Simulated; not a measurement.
# Li2Ta2Si6, PBEsol: a self-consistent calculation at fixed positions

Program: an electronic-structure code (development build), plane waves with its own PAW datasets. The cell is a known structure type with other elements put in, then strained and with its atoms displaced. It was generated, and needn't be a real material.

## Input

Lengths are in Å, energies in eV and positions fractional. Keys for the starting density, mixing and convergence are left out.

```yaml
crystal:
  lattice:
    - [6.17166, -0.117665, -0.03599]
    - [-3.187731, 5.332305, 0.080504]
    - [0.035853, -3.451306, 5.311]
  atoms:
    - { symbol: Li, position: [0.297304, 0.582501, 0.880475] }
    - { symbol: Li, position: [0.791694, 0.581434, 0.378433] }
    - { symbol: Ta, position: [0.994098, 0.984701, 0.999305] }
    - { symbol: Ta, position: [0.50697, 0.003718, 0.497189] }
    - { symbol: Si, position: [0.125408, 0.497894, 0.226716] }
    - { symbol: Si, position: [0.7364, 0.86423, 0.221272] }
    - { symbol: Si, position: [0.365668, 0.096573, 0.217608] }
    - { symbol: Si, position: [0.236807, 0.102606, 0.730551] }
    - { symbol: Si, position: [0.87271, 0.491879, 0.718543] }
    - { symbol: Si, position: [0.624136, 0.855222, 0.722243] }
kpoints:
  mp_grid: { grid: [4, 4, 4], shift: [0.5, 0.0, 0.0] }
magnetization:
  spin_polarized: false
scf:
  occupations: { method: methfessel_paxton, width: 0.2944 }
  lower_state_search: "off"
hamiltonian:
  pseudopotentials: { kind: paw }
  xc: pbesol
basis:
  ecutwfc: 420
```

## Result

- Free energy: -23739.6723 eV per cell, -2373.9672 eV per atom (its zero depends on the PAW datasets)
- Energy extrapolated to zero smearing: -23739.6626 eV per cell
- Valence electrons: 56
- k-points at the start of the run: 32
- Spin: not polarised

Electrons near each atom are the smooth valence density's integral over a sphere (radii in Å: Li 1.40, Ta 1.40, Si 1.40). The spheres may overlap, only waves up to 11 Å⁻¹ are summed, and the values aren't ionic charges.

| Atom | Electrons |
|---|---|
| Li 1 | 3.03 |
| Li 2 | 3.00 |
| Ta 3 | 12.15 |
| Ta 4 | 12.09 |
| Si 5 | 3.34 |
| Si 6 | 3.66 |
| Si 7 | 3.49 |
| Si 8 | 3.41 |
| Si 9 | 3.50 |
| Si 10 | 3.43 |

Long-wave Fourier components of the smooth valence density, as its integral over the cell times exp(-iG·r), in electrons:

| h k l | d, Å | Re | Im |
|---|---|---|---|
| 0 0 1 | 5.351 | 0.13 | -0.16 |
| 1 -1 0 | 5.165 | -0.12 | -0.36 |
| 1 0 0 | 4.982 | -0.01 | 0.77 |
| 0 1 -1 | 4.972 | 0.19 | 1.39 |
| 0 1 0 | 4.453 | 17.0 | 3.60 |
| 1 -1 1 | 4.444 | 17.2 | 2.48 |
| 1 0 -1 | 4.381 | 16.6 | -3.23 |
| 1 -1 -1 | 3.259 | 15.5 | 2.49 |
| 1 0 1 | 3.189 | 14.9 | -3.44 |
| 0 1 -2 | 3.157 | 14.5 | 3.65 |
| 1 -2 1 | 3.104 | 14.6 | -1.24 |
| 2 -1 0 | 3.084 | 14.2 | -0.76 |
| 1 1 -1 | 3.004 | 14.0 | 0.51 |
| 0 1 1 | 2.771 | 0.15 | 0.62 |

This state isn't known to be the ground state.
